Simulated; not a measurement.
# K4H4O3, a composed functional: a self-consistent calculation at fixed positions

Program: an electronic-structure code (development build), plane waves with its own PAW datasets. The cell is a crystal's, with a point defect. It was generated, and needn't be a real material.

## Input

Lengths are in Å, energies in eV and positions fractional. Keys for the starting density, mixing and convergence are left out.

```yaml
crystal:
  lattice:
    - [5.930889, -0.187168, 0.045982]
    - [-0.12499, 3.90523, -0.037043]
    - [-2.64292, 0.017155, 7.183604]
  atoms:
    - { symbol: K, position: [0.75981, 0.269306, 0.061061] }
    - { symbol: K, position: [0.740541, 0.769605, 0.4514] }
    - { symbol: K, position: [0.247213, 0.75907, 0.939257] }
    - { symbol: K, position: [0.266517, 0.249796, 0.562364] }
    - { symbol: H, position: [0.299285, 0.133318, 0.235524] }
    - { symbol: H, position: [0.19606, 0.643883, 0.265418] }
    - { symbol: H, position: [0.69846, 0.844835, 0.769311] }
    - { symbol: H, position: [0.812858, 0.362576, 0.736577] }
    - { symbol: O, position: [0.452494, 0.264778, 0.216197] }
    - { symbol: O, position: [0.055011, 0.762548, 0.291183] }
    - { symbol: O, position: [0.552705, 0.730773, 0.785335] }
kpoints:
  mp_grid: { grid: [3, 5, 3], shift: [0.0, 0.5, 0.0] }
magnetization:
  spin_polarized: false
scf:
  occupations: { method: fermi_dirac }
  lower_state_search: "off"
hamiltonian:
  pseudopotentials: { kind: paw }
  xc: { exchange: { rpbe: 0.4, b88: 0.6 }, correlation: pbe }
basis:
  ecutwfc: 420
```

## Result

- Free energy: -7942.2360 eV per cell, -722.0215 eV per atom (its zero depends on the PAW datasets)
- Energy extrapolated to zero smearing: -7942.2360 eV per cell
- Valence electrons: 58
- k-points at the start of the run: 23
- Spin: not polarised

Electrons near each atom are the smooth valence density's integral over a sphere (radii in Å: K 1.40, H 0.66, O 0.95). The spheres may overlap, only waves up to 11 Å⁻¹ are summed, and the values aren't ionic charges.

| Atom | Electrons |
|---|---|
| K 1 | 7.91 |
| K 2 | 7.88 |
| K 3 | 7.89 |
| K 4 | 7.88 |
| H 5 | 0.86 |
| H 6 | 0.88 |
| H 7 | 1.01 |
| H 8 | 0.59 |
| O 9 | 5.71 |
| O 10 | 5.72 |
| O 11 | 5.79 |

Long-wave Fourier components of the smooth valence density, as its integral over the cell times exp(-iG·r), in electrons:

| h k l | d, Å | Re | Im |
|---|---|---|---|
| 0 0 1 | 7.203 | 0.89 | -4.83 |
| 1 0 0 | 5.573 | -6.00 | -1.42 |
| 1 0 -1 | 5.375 | -3.91 | 5.63 |
| 0 1 0 | 3.899 | -0.58 | 4.99 |
| 1 0 1 | 3.826 | -1.07 | -4.45 |
| 1 0 -2 | 3.637 | 3.86 | -0.59 |
| 0 0 2 | 3.602 | 0.98 | 1.78 |
| 0 1 -1 | 3.455 | 3.83 | -0.66 |
| 0 1 1 | 3.403 | -6.09 | -1.91 |
| 1 -1 0 | 3.299 | 1.70 | -5.19 |
| 1 -1 -1 | 3.234 | -5.56 | -1.50 |
| 1 1 0 | 3.100 | -0.44 | 3.54 |
| 1 1 -1 | 3.083 | 4.57 | -0.77 |
| 2 0 -1 | 2.957 | -1.09 | 4.69 |

This state isn't known to be the ground state.
